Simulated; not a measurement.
# YKS2, PBEsol: a self-consistent calculation at fixed positions

Program: an electronic-structure code (development build), plane waves with its own PAW datasets. The cell is a known structure type with other elements put in, then strained and with its atoms displaced. It was generated, and needn't be a real material.

## Input

Lengths are in Å, energies in eV and positions fractional. Keys for the starting density, mixing and convergence are left out.

```yaml
crystal:
  lattice:
    - [3.866827, 0.012066, -0.024131]
    - [-1.922963, 3.322687, 0.049798]
    - [-1.975329, 1.18551, 7.680447]
  atoms:
    - { symbol: "Y", position: [0.583532, 0.560715, 0.49839] }
    - { symbol: K, position: [0.072171, 0.991328, 0.024999] }
    - { symbol: S, position: [0.218704, 0.776261, 0.662896] }
    - { symbol: S, position: [0.755902, 0.267635, 0.297152] }
kpoints:
  mp_grid: { grid: [5, 6, 3], shift: [0.0, 0.5, 0.5] }
magnetization:
  spin_polarized: false
scf:
  occupations: { method: fermi_dirac }
  lower_state_search: "off"
hamiltonian:
  pseudopotentials: { kind: paw }
  xc: pbesol
basis:
  ecutwfc: 420
```

## Result

- Free energy: -7087.6683 eV per cell, -1771.9171 eV per atom (its zero depends on the PAW datasets)
- Energy extrapolated to zero smearing: -7087.6683 eV per cell
- Valence electrons: 32
- k-points at the start of the run: 45
- Spin: not polarised

Electrons near each atom are the smooth valence density's integral over a sphere (radii in Å: Y 1.40, K 1.40, S 1.32). The spheres may overlap, only waves up to 11 Å⁻¹ are summed, and the values aren't ionic charges.

| Atom | Electrons |
|---|---|
| Y 1 | 9.16 |
| K 2 | 7.86 |
| S 3 | 5.53 |
| S 4 | 5.45 |

Long-wave Fourier components of the smooth valence density, as the integral over the cell of the density times exp(-iG·r), in electrons:

| h k l | d, Å | Re | Im |
|---|---|---|---|
| 0 0 1 | 7.654 | -6.08 | -1.93 |
| 0 0 2 | 3.827 | 7.48 | -3.00 |
| 1 0 0 | 3.318 | 0.66 | 0.60 |
| 1 -1 -1 | 3.310 | 1.14 | -0.83 |
| 0 1 0 | 3.283 | 0.25 | 2.44 |
| 1 0 -1 | 3.218 | 4.26 | -4.25 |
| 0 1 1 | 3.216 | 5.05 | -2.57 |
| 1 -1 0 | 3.183 | 4.48 | -4.70 |
| 1 -1 -2 | 2.911 | 13.8 | -1.94 |
| 1 0 1 | 2.896 | 12.6 | -4.33 |
| 0 1 -1 | 2.852 | 13.6 | -2.08 |
| 0 1 2 | 2.724 | 3.27 | 0.89 |
| 1 0 -2 | 2.707 | 3.41 | 1.31 |
| 1 -1 1 | 2.671 | 1.17 | -1.36 |

This state isn't known to be the ground state.
